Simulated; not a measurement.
# EuPt7, RPBE: a self-consistent calculation at fixed positions

Program: an electronic-structure code (development build), plane waves with its own PAW datasets. The cell is a known structure type with other elements put in, then strained and with its atoms displaced. It was generated, and needn't be a real material.

## Input

Lengths are in Å, energies in eV and positions fractional. Keys for the starting density, mixing and convergence are left out.

```yaml
crystal:
  lattice:
    - [-0.011903, 3.992265, 4.003807]
    - [4.015048, -0.030892, 4.022796]
    - [4.019351, 4.015558, -0.035196]
  atoms:
    - { symbol: Eu, position: [0.505647, 0.497888, 0.499595] }
    - { symbol: Pt, position: [0.003343, 0.007658, 0.998012] }
    - { symbol: Pt, position: [0.480239, 0.001811, 0.007413] }
    - { symbol: Pt, position: [0.521685, 0.98195, 0.513616] }
    - { symbol: Pt, position: [0.009246, 0.495459, 0.474535] }
    - { symbol: Pt, position: [0.976252, 0.524383, 0.999628] }
    - { symbol: Pt, position: [0.518153, 0.487388, 0.008105] }
    - { symbol: Pt, position: [0.003059, 0.991431, 0.490888] }
kpoints:
  mp_grid: { grid: [4, 4, 4], shift: [0.0, 0.0, 0.5] }
magnetization:
  spin_polarized: false
scf:
  occupations: { method: fermi_dirac }
  lower_state_search: "off"
hamiltonian:
  pseudopotentials: { kind: paw }
  xc: rpbe
basis:
  ecutwfc: 420
```

## Result

- Free energy: -96530.7310 eV per cell, -12066.3414 eV per atom (its zero depends on the PAW datasets)
- Energy extrapolated to zero smearing: -96530.2099 eV per cell
- Valence electrons: 143
- k-points at the start of the run: 32
- Spin: not polarised

Electrons near each atom are the smooth valence density's integral over a sphere (radii in Å: Eu 1.40, Pt 1.40). The spheres may overlap, only waves up to 11 Å⁻¹ are summed, and the values aren't ionic charges.

| Atom | Electrons |
|---|---|
| Eu 1 | 15.16 |
| Pt 2 | 16.93 |
| Pt 3 | 17.04 |
| Pt 4 | 17.03 |
| Pt 5 | 17.03 |
| Pt 6 | 17.05 |
| Pt 7 | 17.05 |
| Pt 8 | 17.04 |

Long-wave Fourier components of the smooth valence density, as its integral over the cell times exp(-iG·r), in electrons:

| h k l | d, Å | Re | Im |
|---|---|---|---|
| 0 0 1 | 4.671 | 1.65 | -3.13 |
| 0 1 0 | 4.665 | 1.49 | 2.02 |
| 1 0 0 | 4.635 | 1.56 | 3.00 |
| 1 1 1 | 4.617 | 1.22 | -3.71 |
| 1 1 0 | 4.031 | -1.41 | -1.97 |
| 0 1 1 | 4.023 | -1.47 | 1.24 |
| 1 0 1 | 4.019 | -1.64 | -2.14 |
| 0 1 -1 | 2.865 | -0.91 | -3.31 |
| 1 0 -1 | 2.853 | -0.90 | 2.20 |
| 1 -1 0 | 2.846 | -0.51 | -3.95 |
| 1 2 1 | 2.842 | -1.12 | -6.30 |
| 1 1 2 | 2.841 | -0.79 | -1.65 |
| 2 1 1 | 2.827 | -0.80 | 3.65 |
| 1 1 -1 | 2.441 | 0.89 | -2.58 |

This state isn't known to be the ground state.
